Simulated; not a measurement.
# MnSiPd, LDA: a self-consistent calculation at fixed positions

Program: an electronic-structure code (development build), plane waves with its own PAW datasets. The cell is a known structure type with other elements put in, then strained and with its atoms displaced. It was generated, and needn't be a real material.

## Input

Lengths are in Å, energies in eV and positions fractional. Keys for the starting density, mixing and convergence are left out.

```yaml
crystal:
  lattice:
    - [-0.005736, 2.866988, 2.866488]
    - [2.852576, -0.006575, 2.867327]
    - [2.825642, 2.840892, 0.020359]
  atoms:
    - { symbol: Mn, position: [0.038802, 0.022914, 0.945993] }
    - { symbol: Si, position: [0.31392, 0.307012, 0.266078] }
    - { symbol: Pd, position: [0.467663, 0.458497, 0.563638] }
kpoints:
  mp_grid: { grid: [5, 5, 6], shift: [0.5, 0.0, 0.5] }
magnetization:
  spin_polarized: false
scf:
  occupations: { method: fermi_dirac }
  lower_state_search: "off"
hamiltonian:
  pseudopotentials: { kind: paw }
  xc: lda
basis:
  ecutwfc: 420
```

## Result

- Free energy: -11293.0822 eV per cell, -3764.3607 eV per atom (its zero depends on the PAW datasets)
- Energy extrapolated to zero smearing: -11293.0105 eV per cell
- Valence electrons: 37
- k-points at the start of the run: 75
- Spin: not polarised

Electrons near each atom are the smooth valence density's integral over a sphere (radii in Å: Mn 1.40, Si 1.40, Pd 1.40). The spheres may overlap, only waves up to 11 Å⁻¹ are summed, and the values aren't ionic charges.

| Atom | Electrons |
|---|---|
| Mn 1 | 14.67 |
| Si 2 | 4.43 |
| Pd 3 | 17.72 |

Long-wave Fourier components of the smooth valence density, as its integral over the cell times exp(-iG·r), in electrons:

| h k l | d, Å | Re | Im |
|---|---|---|---|
| 0 1 0 | 3.306 | -1.64 | -6.10 |
| 1 0 0 | 3.305 | -2.06 | -6.46 |
| 1 1 1 | 3.296 | -0.35 | -0.51 |
| 0 0 1 | 3.265 | -1.26 | 7.18 |
| 1 0 1 | 2.857 | 20.1 | -0.67 |
| 1 1 0 | 2.857 | 18.6 | 1.91 |
| 0 1 1 | 2.842 | 20.0 | 0.92 |
| 2 1 1 | 2.027 | 14.5 | -0.28 |
| 1 -1 0 | 2.026 | 15.1 | -1.19 |
| 1 2 1 | 2.022 | 14.6 | 0.88 |
| 0 1 -1 | 2.013 | 12.5 | 1.06 |
| 1 0 -1 | 2.007 | 12.3 | 0.06 |
| 1 1 2 | 2.003 | 14.1 | -0.28 |
| 2 0 1 | 1.730 | 0.49 | -1.19 |

This state isn't known to be the ground state.
